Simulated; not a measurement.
# FeF12Rb4Na2, RPBE: a self-consistent calculation at fixed positions

Program: an electronic-structure code (development build), plane waves with its own PAW datasets. The cell is a crystal's, with a point defect. It was generated, and needn't be a real material.

## Input

Lengths are in Å, energies in eV and positions fractional. Keys for the starting density, mixing and convergence are left out.

```yaml
crystal:
  lattice:
    - [-8.309585, 4.126968, 4.186007]
    - [4.175561, -0.025972, 4.253517]
    - [4.195616, 4.254641, -0.046027]
  atoms:
    - { symbol: Fe, position: [0.50683, 0.502517, 0.508057] }
    - { symbol: F, position: [0.386458, 0.615118, 0.617878] }
    - { symbol: F, position: [0.885302, 0.120747, 0.111149] }
    - { symbol: F, position: [0.114377, 0.888281, 0.330469] }
    - { symbol: F, position: [0.61671, 0.386017, 0.843392] }
    - { symbol: F, position: [0.1096, 0.881785, 0.885697] }
    - { symbol: F, position: [0.612921, 0.387732, 0.386006] }
    - { symbol: F, position: [0.386801, 0.616971, 0.156023] }
    - { symbol: F, position: [0.887533, 0.114935, 0.657223] }
    - { symbol: F, position: [0.111699, 0.344831, 0.872161] }
    - { symbol: F, position: [0.609382, 0.850352, 0.373052] }
    - { symbol: F, position: [0.390421, 0.150379, 0.629222] }
    - { symbol: F, position: [0.892347, 0.66338, 0.120413] }
    - { symbol: Rb, position: [0.124902, 0.375109, 0.369491] }
    - { symbol: Rb, position: [0.624592, 0.879998, 0.876119] }
    - { symbol: Rb, position: [0.372385, 0.125224, 0.112607] }
    - { symbol: Rb, position: [0.875566, 0.619752, 0.626906] }
    - { symbol: Na, position: [0.252936, 0.748505, 0.744172] }
    - { symbol: Na, position: [0.751139, 0.258191, 0.248967] }
kpoints:
  mp_grid: { grid: [2, 4, 4], shift: [0.0, 0.5, 0.5] }
magnetization:
  spin_polarized: false
scf:
  occupations: { method: fermi_dirac, width: 0.114 }
  lower_state_search: "off"
hamiltonian:
  pseudopotentials: { kind: paw }
  xc: rpbe
total_charge: -2
basis:
  ecutwfc: 420
```

## Result

- Free energy: -30285.1206 eV per cell, -1593.9537 eV per atom (its zero depends on the PAW datasets)
- Energy extrapolated to zero smearing: -30284.7705 eV per cell
- Valence electrons: 156
- k-points at the start of the run: 16
- Spin: not polarised

Electrons near each atom are the smooth valence density's integral over a sphere (radii in Å: Fe 1.40, F 0.96, Rb 1.40, Na 1.40). The spheres may overlap, only waves up to 11 Å⁻¹ are summed, and the values aren't ionic charges.

| Atom | Electrons |
|---|---|
| Fe 1 | 16.48 |
| F 2 | 6.74 |
| F 3 | 6.63 |
| F 4 | 6.63 |
| F 5 | 6.75 |
| F 6 | 6.62 |
| F 7 | 6.75 |
| F 8 | 6.72 |
| F 9 | 6.63 |
| F 10 | 6.63 |
| F 11 | 6.73 |
| F 12 | 6.72 |
| F 13 | 6.63 |
| Rb 14 | 7.50 |
| Rb 15 | 7.51 |
| Rb 16 | 7.51 |
| Rb 17 | 7.50 |
| Na 18 | 8.47 |
| Na 19 | 8.47 |

Long-wave Fourier components of the smooth valence density, as its integral over the cell times exp(-iG·r), in electrons:

| h k l | d, Å | Re | Im |
|---|---|---|---|
| 1 0 0 | 9.609 | -14.6 | 0.57 |
| 0 0 1 | 5.145 | -12.4 | 1.18 |
| 0 1 0 | 5.144 | -13.7 | 0.08 |
| 1 -1 -1 | 5.053 | -13.0 | -0.58 |
| 1 0 -1 | 4.922 | 8.06 | 0.53 |
| 1 -1 0 | 4.891 | 7.07 | -0.36 |
| 0 1 1 | 4.852 | 10.9 | -0.91 |
| 2 0 0 | 4.805 | 10.5 | -0.75 |
| 1 1 0 | 4.247 | 30.8 | -1.33 |
| 1 0 1 | 4.228 | 30.7 | -1.76 |
| 2 -1 -1 | 4.170 | 30.8 | -1.81 |
| 2 0 -1 | 3.880 | -11.1 | 0.55 |
| 1 1 1 | 3.850 | -13.1 | 1.43 |
| 2 -1 0 | 3.849 | -11.5 | 0.19 |

This state isn't known to be the ground state.
